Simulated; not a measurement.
# Na2Cl4, r2SCAN: a self-consistent calculation at fixed positions

Program: an electronic-structure code (development build), plane waves with its own PAW datasets. The cell is a known structure type with other elements put in, at an estimated volume. It was generated, and needn't be a real material.

## Input

Lengths are in Å, energies in eV and positions fractional. Keys for the starting density, mixing and convergence are left out.

```yaml
crystal:
  lattice:
    - [5.402948, 0.0, 0.0]
    - [0.0, 7.026369, 0.0]
    - [0.0, 0.0, 4.362944]
  atoms:
    - { symbol: Na, position: [0.0, 0.0, 0.0] }
    - { symbol: Na, position: [0.5, 0.5, 0.5] }
    - { symbol: Cl, position: [0.12, 0.43, 0.0] }
    - { symbol: Cl, position: [0.88, 0.57, 0.0] }
    - { symbol: Cl, position: [0.62, 0.07, 0.5] }
    - { symbol: Cl, position: [0.38, 0.93, 0.5] }
kpoints:
  mp_grid: { grid: [4, 3, 4], shift: [0.5, 0.5, 0.5] }
magnetization:
  spin_polarized: false
scf:
  occupations: { method: fermi_dirac, width: 0.0112 }
  lower_state_search: "off"
hamiltonian:
  pseudopotentials: { kind: paw }
  xc: r2scan
basis:
  ecutwfc: 500
```

## Result

- Free energy: -7304.7877 eV per cell, -1217.4646 eV per atom (its zero depends on the PAW datasets)
- Energy extrapolated to zero smearing: -7304.7852 eV per cell
- Valence electrons: 46
- k-points at the start of the run: 8
- Spin: not polarised

Electrons near each atom are the smooth valence density's integral over a sphere (radii in Å: Na 1.40, Cl 1.28). The spheres may overlap, only waves up to 11 Å⁻¹ are summed, and the values aren't ionic charges.

| Atom | Electrons |
|---|---|
| Na 1 | 8.18 |
| Na 2 | 8.18 |
| Cl 3 | 7.06 |
| Cl 4 | 7.06 |
| Cl 5 | 7.06 |
| Cl 6 | 7.06 |

Long-wave Fourier components of the smooth valence density, as its integral over the cell times exp(-iG·r), in electrons:

| h k l | d, Å | Re | Im |
|---|---|---|---|
| 1 1 0 | 4.283 | 2.07 | 0.00 |
| 1 -1 0 | 4.283 | 2.07 | 0.00 |
| 0 1 1 | 3.707 | -1.53 | 0.00 |
| 0 1 -1 | 3.707 | -1.53 | 0.00 |
| 0 2 0 | 3.513 | 24.5 | 0.00 |
| 1 0 1 | 3.394 | 25.4 | 0.00 |
| 1 0 -1 | 3.394 | 25.4 | 0.00 |
| 1 1 1 | 3.056 | -4.11 | 0.00 |
| 1 1 -1 | 3.056 | -4.11 | 0.00 |
| 1 -1 1 | 3.056 | 4.11 | 0.00 |
| 1 -1 -1 | 3.056 | 4.11 | 0.00 |
| 1 2 0 | 2.945 | 7.19 | 0.00 |
| 1 -2 0 | 2.945 | -7.19 | 0.00 |
| 2 0 0 | 2.701 | 13.3 | 0.00 |

This state isn't known to be the ground state.
